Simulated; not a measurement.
# Dy4Ge4Al2, LDA: a self-consistent calculation at fixed positions

Program: an electronic-structure code (development build), plane waves with its own PAW datasets. The cell is strained, with displaced atoms. It was generated, and needn't be a real material.

## Input

Lengths are in Å, energies in eV and positions fractional. Keys for the starting density, mixing and convergence are left out.

```yaml
crystal:
  lattice:
    - [6.905265, 0.036786, -0.078885]
    - [0.036786, 6.999509, -0.043574]
    - [-0.048226, -0.026639, 4.204144]
  atoms:
    - { symbol: Dy, position: [0.150672, 0.683569, 0.467195] }
    - { symbol: Dy, position: [0.29883, 0.191831, 0.524671] }
    - { symbol: Dy, position: [0.799093, 0.267031, 0.463199] }
    - { symbol: Dy, position: [0.678544, 0.833345, 0.472597] }
    - { symbol: Ge, position: [0.635372, 0.127806, 0.923509] }
    - { symbol: Ge, position: [0.842888, 0.620919, 0.904795] }
    - { symbol: Ge, position: [0.342961, 0.896694, 0.940378] }
    - { symbol: Ge, position: [0.155426, 0.382632, 0.064082] }
    - { symbol: Al, position: [0.088911, 0.01761, 0.1093] }
    - { symbol: Al, position: [0.523486, 0.504458, 0.984483] }
kpoints:
  mp_grid: { grid: [3, 3, 4], shift: [0.5, 0.0, 0.0] }
magnetization:
  spin_polarized: false
scf:
  occupations: { method: methfessel_paxton, width: 0.0357 }
  lower_state_search: "off"
hamiltonian:
  pseudopotentials: { kind: paw }
  xc: lda
basis:
  ecutwfc: 420
```

## Result

- Free energy: -59439.6416 eV per cell, -5943.9642 eV per atom (its zero depends on the PAW datasets)
- Energy extrapolated to zero smearing: -59439.6397 eV per cell
- Valence electrons: 142
- k-points at the start of the run: 19
- Spin: not polarised

Electrons near each atom are the smooth valence density's integral over a sphere (radii in Å: Dy 1.40, Ge 1.40, Al 1.40). The spheres may overlap, only waves up to 11 Å⁻¹ are summed, and the values aren't ionic charges.

| Atom | Electrons |
|---|---|
| Dy 1 | 18.06 |
| Dy 2 | 18.24 |
| Dy 3 | 18.14 |
| Dy 4 | 18.08 |
| Ge 5 | 13.31 |
| Ge 6 | 13.15 |
| Ge 7 | 13.39 |
| Ge 8 | 13.23 |
| Al 9 | 2.59 |
| Al 10 | 2.04 |

Long-wave Fourier components of the smooth valence density, as the integral over the cell of the density times exp(-iG·r), in electrons:

| h k l | d, Å | Re | Im |
|---|---|---|---|
| 0 1 0 | 6.999 | 6.60 | -4.16 |
| 1 0 0 | 6.904 | 1.14 | -0.28 |
| 1 1 0 | 4.941 | -28.1 | 6.59 |
| 1 -1 0 | 4.890 | -26.4 | -1.09 |
| 0 0 1 | 4.203 | -17.7 | 3.70 |
| 1 0 -1 | 3.627 | 0.63 | 4.13 |
| 0 1 -1 | 3.623 | -2.01 | -5.00 |
| 0 1 1 | 3.584 | -6.55 | 6.38 |
| 1 0 1 | 3.554 | -7.96 | -10.6 |
| 0 2 0 | 3.499 | -34.8 | -5.36 |
| 2 0 0 | 3.452 | -48.3 | -10.0 |
| 1 1 -1 | 3.242 | -9.32 | -1.51 |
| 1 -1 -1 | 3.199 | -19.7 | -2.45 |
| 1 -1 1 | 3.176 | 7.38 | -6.64 |

This state isn't known to be the ground state. Spin polarisation was switched off, and a magnetic state may lie much lower.
